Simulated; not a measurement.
# DyRu3B2, PBE: a self-consistent calculation at fixed positions

Program: an electronic-structure code (development build), plane waves with its own PAW datasets. The cell is disordered. It was generated, and needn't be a real material.

## Input

Lengths are in Å, energies in eV and positions fractional. Keys for the starting density, mixing and convergence are left out.

```yaml
crystal:
  lattice:
    - [4.033725, 0.562642, 0.814942]
    - [0.21091, 3.602576, -0.214278]
    - [0.418294, -0.190855, 5.869383]
  atoms:
    - { symbol: Dy, position: [0.170871, 0.020905, 0.338855] }
    - { symbol: Ru, position: [0.503381, 0.703932, 0.876905] }
    - { symbol: Ru, position: [0.673429, 0.617443, 0.449662] }
    - { symbol: Ru, position: [0.750517, 0.177292, 0.057469] }
    - { symbol: B, position: [0.058886, 0.569895, 0.786464] }
    - { symbol: B, position: [0.245045, 0.274409, 0.96809] }
kpoints:
  mp_grid: { grid: [5, 5, 3], shift: [0.0, 0.0, 0.5] }
magnetization:
  spin_polarized: false
scf:
  occupations: { method: fermi_dirac }
  lower_state_search: "off"
hamiltonian:
  pseudopotentials: { kind: paw }
  xc: pbe
basis:
  ecutwfc: 420
```

## Result

- Free energy: -28547.1005 eV per cell, -4757.8501 eV per atom (its zero depends on the PAW datasets)
- Energy extrapolated to zero smearing: -28546.7641 eV per cell
- Valence electrons: 74
- k-points at the start of the run: 38
- Spin: not polarised

Electrons near each atom are the smooth valence density's integral over a sphere (radii in Å: Dy 1.40, Ru 1.40, B 1.15). The spheres may overlap, only waves up to 11 Å⁻¹ are summed, and the values aren't ionic charges.

| Atom | Electrons |
|---|---|
| Dy 1 | 18.40 |
| Ru 2 | 15.88 |
| Ru 3 | 15.31 |
| Ru 4 | 15.59 |
| B 5 | 2.81 |
| B 6 | 3.34 |

Long-wave Fourier components of the smooth valence density, as its integral over the cell times exp(-iG·r), in electrons:

| h k l | d, Å | Re | Im |
|---|---|---|---|
| 0 0 1 | 5.628 | 3.40 | -11.3 |
| 1 0 0 | 3.920 | -8.23 | 6.74 |
| 1 0 1 | 3.750 | -9.16 | -4.60 |
| 0 1 0 | 3.520 | 5.76 | 5.20 |
| 0 1 -1 | 3.194 | 11.5 | 5.22 |
| 1 1 0 | 2.946 | 10.9 | -24.8 |
| 1 0 -1 | 2.861 | -2.50 | 14.2 |
| 0 0 2 | 2.814 | 9.12 | 20.4 |
| 0 1 1 | 2.811 | -7.16 | -19.9 |
| 1 1 1 | 2.716 | 2.00 | 6.71 |
| 1 0 2 | 2.670 | 4.00 | 10.9 |
| 1 1 -1 | 2.515 | 12.2 | 15.4 |
| 1 -1 1 | 2.439 | -26.2 | 11.6 |
| 1 -1 0 | 2.382 | 8.75 | -0.47 |

This state isn't known to be the ground state.
